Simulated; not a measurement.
# CeIn5Co, PBE: a self-consistent calculation at fixed positions

Program: an electronic-structure code (development build), plane waves with its own PAW datasets. The cell is a slab in vacuum. It was generated, and needn't be a real material.

## Input

Lengths are in Å, energies in eV and positions fractional. Keys for the starting density, mixing and convergence are left out.

```yaml
crystal:
  lattice:
    - [4.902923, 0.0, 0.0]
    - [-0.138979, 7.739601, 0.0]
    - [0.0, 0.0, 17.3756]
  atoms:
    - { symbol: Ce, position: [0.059503, 0.007949, 0.201408] }
    - { symbol: In, position: [0.504575, 0.30974, 0.185473] }
    - { symbol: In, position: [0.971544, 0.317946, 0.063335] }
    - { symbol: In, position: [0.538269, 0.69632, 0.215462] }
    - { symbol: In, position: [0.006868, 0.715486, 0.077209] }
    - { symbol: Co, position: [0.963298, 0.492566, 0.199577] }
    - { symbol: In, position: [0.513171, 0.958186, 0.055929] }
kpoints:
  mp_grid: { grid: [4, 3, 1], shift: [0.0, 0.5, 0.0] }
magnetization:
  spin_polarized: false
scf:
  occupations: { method: fermi_dirac }
  lower_state_search: "off"
hamiltonian:
  pseudopotentials: { kind: paw }
  xc: pbe
basis:
  ecutwfc: 420
```

## Result

- Free energy: -39687.9018 eV per cell, -5669.7003 eV per atom (its zero depends on the PAW datasets)
- Energy extrapolated to zero smearing: -39687.6261 eV per cell
- Valence electrons: 94
- k-points at the start of the run: 7
- Spin: not polarised

Electrons near each atom are the smooth valence density's integral over a sphere (radii in Å: Ce 1.40, In 1.40, Co 1.39). The spheres may overlap, only waves up to 11 Å⁻¹ are summed, and the values aren't ionic charges.

| Atom | Electrons |
|---|---|
| Ce 1 | 9.28 |
| In 2 | 11.46 |
| In 3 | 11.36 |
| In 4 | 11.42 |
| In 5 | 11.41 |
| Co 6 | 16.31 |
| In 7 | 11.33 |

Long-wave Fourier components of the smooth valence density, as its integral over the cell times exp(-iG·r), in electrons:

| h k l | d, Å | Re | Im |
|---|---|---|---|
| 0 0 1 | 17.376 | 51.5 | -66.4 |
| 0 0 2 | 8.688 | -16.6 | -55.8 |
| 0 1 0 | 7.740 | -10.5 | 2.76 |
| 0 1 1 | 7.070 | 1.24 | 13.6 |
| 0 1 -1 | 7.070 | -2.43 | -12.0 |
| 0 0 3 | 5.792 | -26.2 | -3.60 |
| 0 1 2 | 5.779 | 14.8 | 6.52 |
| 0 1 -2 | 5.779 | 15.2 | -6.90 |
| 1 0 0 | 4.902 | 11.9 | 5.54 |
| 1 0 1 | 4.718 | 13.3 | -3.88 |
| 1 0 -1 | 4.718 | 5.40 | 9.63 |
| 0 1 3 | 4.637 | 14.1 | -7.44 |
| 0 1 -3 | 4.637 | 14.5 | 13.4 |
| 0 0 4 | 4.344 | 10.4 | 9.82 |

This state isn't known to be the ground state.
